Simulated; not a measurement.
# CrAs, HSE06: a self-consistent calculation at fixed positions

Program: an electronic-structure code (development build), plane waves with its own PAW datasets. The cell is a known structure type with other elements put in, at an estimated volume. It was generated, and needn't be a real material.

## Input

Lengths are in Å, energies in eV and positions fractional. Keys for the starting density, mixing and convergence are left out.

```yaml
crystal:
  lattice:
    - [0.0, 2.736319, 2.736319]
    - [2.736319, 0.0, 2.736319]
    - [2.736319, 2.736319, 0.0]
  atoms:
    - { symbol: Cr, position: [0.0, 0.0, 0.0], spin: 3.0 }
    - { symbol: As, position: [0.25, 0.25, 0.25] }
kpoints:
  mp_grid: { grid: [3, 3, 3], shift: [0, 0, 0] }
magnetization:
  spin_polarized: true
scf:
  occupations: { method: fermi_dirac }
hamiltonian:
  pseudopotentials: { kind: paw }
  xc: hse06
basis:
  ecutwfc: 420
```

## Result

The hybrid ran on the mesh above. Its free energy and density were then corrected to a 6×6×6 mesh, by adding the change that a PBE run showed between the two meshes.

- Free energy: -8233.7281 eV per cell, -4116.8641 eV per atom (its zero depends on the PAW datasets)
- Valence electrons: 29
- k-points at the start of the run: 4
- Spin: collinear
- Total spin moment of the cell: about 2.8 μB

Electrons near each atom are the smooth valence density's integral over a sphere (radii in Å: Cr 1.40, As 1.40). The spheres may overlap, only waves up to 11 Å⁻¹ are summed, and the values aren't ionic charges. The spin moments are the program's own, from other spheres that don't overlap.

| Atom | Electrons | Spin moment, μB |
|---|---|---|
| Cr 1 | 13.43 | 3.10 |
| As 2 | 14.45 | -0.34 |

Long-wave Fourier components of the smooth valence density, as the integral over the cell of the density times exp(-iG·r), in electrons:

| h k l | d, Å | Re | Im |
|---|---|---|---|
| 0 1 0 | 3.160 | 9.66 | -10.4 |
| 1 0 0 | 3.160 | 9.66 | -10.4 |
| 0 0 1 | 3.160 | 9.66 | -10.4 |
| 1 1 1 | 3.160 | 9.66 | 10.4 |
| 0 1 1 | 2.736 | -0.64 | 0.00 |
| 1 0 1 | 2.736 | -0.64 | 0.00 |
| 1 1 0 | 2.736 | -0.64 | 0.00 |
| 1 -1 0 | 1.935 | 13.3 | 0.00 |
| 0 1 -1 | 1.935 | 13.3 | 0.00 |
| 1 0 -1 | 1.935 | 13.3 | 0.00 |
| 1 1 2 | 1.935 | 13.3 | 0.00 |
| 1 2 1 | 1.935 | 13.3 | 0.00 |
| 2 1 1 | 1.935 | 13.3 | 0.00 |
| 0 2 1 | 1.650 | 5.22 | 5.68 |

This state isn't known to be the ground state. The atoms' spin moments are those before the correction to the finer mesh.
